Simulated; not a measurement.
# Ca4Be6Ag2, r2SCAN: a self-consistent calculation at fixed positions

Program: an electronic-structure code (development build), plane waves with its own PAW datasets. The cell is disordered. It was generated, and needn't be a real material.

## Input

Lengths are in Å, energies in eV and positions fractional. Keys for the starting density, mixing and convergence are left out.

```yaml
crystal:
  lattice:
    - [6.082687, -0.810847, 1.333527]
    - [0.021782, 6.798958, -0.058322]
    - [0.602066, -0.812042, 5.61991]
  atoms:
    - { symbol: Ca, position: [0.126241, 0.339633, 0.900413] }
    - { symbol: Ca, position: [0.433043, 0.038515, 0.470242] }
    - { symbol: Ca, position: [0.158403, 0.804835, 0.112404] }
    - { symbol: Ca, position: [0.475315, 0.530061, 0.398781] }
    - { symbol: Be, position: [0.8131, 0.024396, 0.074439] }
    - { symbol: Be, position: [0.689837, 0.248697, 0.920886] }
    - { symbol: Be, position: [0.124171, 0.25729, 0.424634] }
    - { symbol: Be, position: [0.818969, 0.316809, 0.355989] }
    - { symbol: Be, position: [0.572606, 0.938109, 0.830992] }
    - { symbol: Be, position: [0.898329, 0.995267, 0.54601] }
    - { symbol: Ag, position: [0.571252, 0.578185, 0.873171] }
    - { symbol: Ag, position: [0.023674, 0.688529, 0.631559] }
kpoints:
  mp_grid: { grid: [3, 3, 4], shift: [0.0, 0.0, 0.0] }
magnetization:
  spin_polarized: false
scf:
  occupations: { method: tetrahedron }
  lower_state_search: "off"
hamiltonian:
  pseudopotentials: { kind: paw }
  xc: r2scan
basis:
  ecutwfc: 500
```

## Result

- Free energy: -23048.3360 eV per cell, -1920.6947 eV per atom (its zero depends on the PAW datasets)
- Valence electrons: 90
- k-points at the start of the run: 19
- Spin: not polarised

Electrons near each atom are the smooth valence density's integral over a sphere (radii in Å: Ca 1.40, Be 1.31, Ag 1.40). The spheres may overlap, only waves up to 11 Å⁻¹ are summed, and the values aren't ionic charges.

| Atom | Electrons |
|---|---|
| Ca 1 | 8.56 |
| Ca 2 | 8.56 |
| Ca 3 | 8.51 |
| Ca 4 | 8.54 |
| Be 5 | 1.65 |
| Be 6 | 1.65 |
| Be 7 | 1.78 |
| Be 8 | 1.63 |
| Be 9 | 1.81 |
| Be 10 | 1.73 |
| Ag 11 | 18.16 |
| Ag 12 | 18.09 |

Long-wave Fourier components of the smooth valence density, as its integral over the cell times exp(-iG·r), in electrons:

| h k l | d, Å | Re | Im |
|---|---|---|---|
| 0 1 0 | 6.698 | -19.7 | 20.4 |
| 1 0 0 | 5.908 | -2.39 | -8.05 |
| 0 0 1 | 5.355 | -1.75 | 17.3 |
| 1 0 1 | 4.794 | -8.99 | 8.51 |
| 1 -1 0 | 4.628 | 5.05 | -10.3 |
| 0 1 -1 | 4.440 | 1.39 | 10.8 |
| 1 -1 1 | 4.259 | 14.5 | 18.3 |
| 1 1 0 | 4.257 | 6.79 | 1.73 |
| 0 1 1 | 3.965 | -15.5 | -16.4 |
| 1 1 1 | 3.616 | 7.79 | -22.1 |
| 1 0 -1 | 3.460 | 1.46 | -2.40 |
| 0 2 0 | 3.349 | 1.49 | -15.5 |
| 1 1 -1 | 3.107 | 9.43 | -7.50 |
| 1 -1 -1 | 3.043 | 8.69 | 5.99 |

This state isn't known to be the ground state.
